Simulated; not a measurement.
# Mo2Ir2, PBE with spin-orbit coupling: a self-consistent calculation at fixed positions

Program: an electronic-structure code (development build), plane waves with its own PAW datasets. The cell is a crystal's, with a point defect. It was generated, and needn't be a real material.

## Input

Lengths are in Å, energies in eV and positions fractional. Keys for the starting density, mixing and convergence are left out.

```yaml
crystal:
  lattice:
    - [4.492611, -0.099873, 0.13514]
    - [-0.062057, 2.857455, -0.015962]
    - [0.146582, -0.027864, 4.731046]
  atoms:
    - { symbol: Mo, position: [0.204006, 0.468371, 0.624363], spin: 2, spin_axis: [0.03097, -0.00589, 0.9995] }
    - { symbol: Ir, position: [0.744168, 0.622269, 0.298876], spin: 1, spin_axis: [0.03097, -0.00589, 0.9995] }
    - { symbol: Mo, position: [0.235652, 0.973398, 0.097765], spin: 2, spin_axis: [0.03097, -0.00589, 0.9995] }
    - { symbol: Ir, position: [0.785356, 0.010024, 0.87226], spin: 1, spin_axis: [0.03097, -0.00589, 0.9995] }
kpoints:
  mp_grid: { grid: [4, 6, 4], shift: [0.0, 0.5, 0.5] }
magnetization:
  noncollinear: true
  spin_orbit: true
scf:
  occupations: { method: gaussian, width: 0.0127 }
hamiltonian:
  pseudopotentials: { kind: paw_fr }
  xc: pbe
basis:
  ecutwfc: 420
```

## Result

- Free energy: -33846.7445 eV per cell, -8461.6861 eV per atom (its zero depends on the PAW datasets)
- Energy extrapolated to zero smearing: -33846.7444 eV per cell
- Valence electrons: 62
- k-points at the start of the run: 96
- Spin: spinor wavefunctions, with every site's spin moment under 0.01 μB

Electrons near each atom are the smooth valence density's integral over a sphere (radii in Å: Mo 1.40, Ir 1.40). The spheres may overlap, only waves up to 11 Å⁻¹ are summed, and the values aren't ionic charges.

| Atom | Electrons |
|---|---|
| Mo 1 | 12.92 |
| Ir 2 | 16.33 |
| Mo 3 | 13.18 |
| Ir 4 | 16.57 |

Long-wave Fourier components of the smooth valence density, as its integral over the cell times exp(-iG·r), in electrons:

| h k l | d, Å | Re | Im |
|---|---|---|---|
| 0 0 1 | 4.724 | 6.47 | -1.77 |
| 1 0 0 | 4.483 | 6.40 | 5.43 |
| 1 0 1 | 3.355 | 4.37 | 6.36 |
| 1 0 -1 | 3.158 | -2.80 | -0.44 |
| 0 1 0 | 2.855 | 2.71 | 5.79 |
| 1 -1 0 | 2.457 | 5.92 | 2.27 |
| 0 1 -1 | 2.454 | 9.18 | -3.79 |
| 0 1 1 | 2.433 | 23.0 | 3.06 |
| 1 1 0 | 2.362 | -4.08 | 1.11 |
| 0 0 2 | 2.362 | -4.36 | 0.74 |
| 2 0 0 | 2.242 | -22.6 | -1.39 |
| 1 -1 1 | 2.218 | -16.5 | -5.78 |
| 1 0 2 | 2.144 | -18.8 | -7.60 |
| 1 -1 -1 | 2.144 | 14.4 | 2.02 |

This state isn't known to be the ground state.
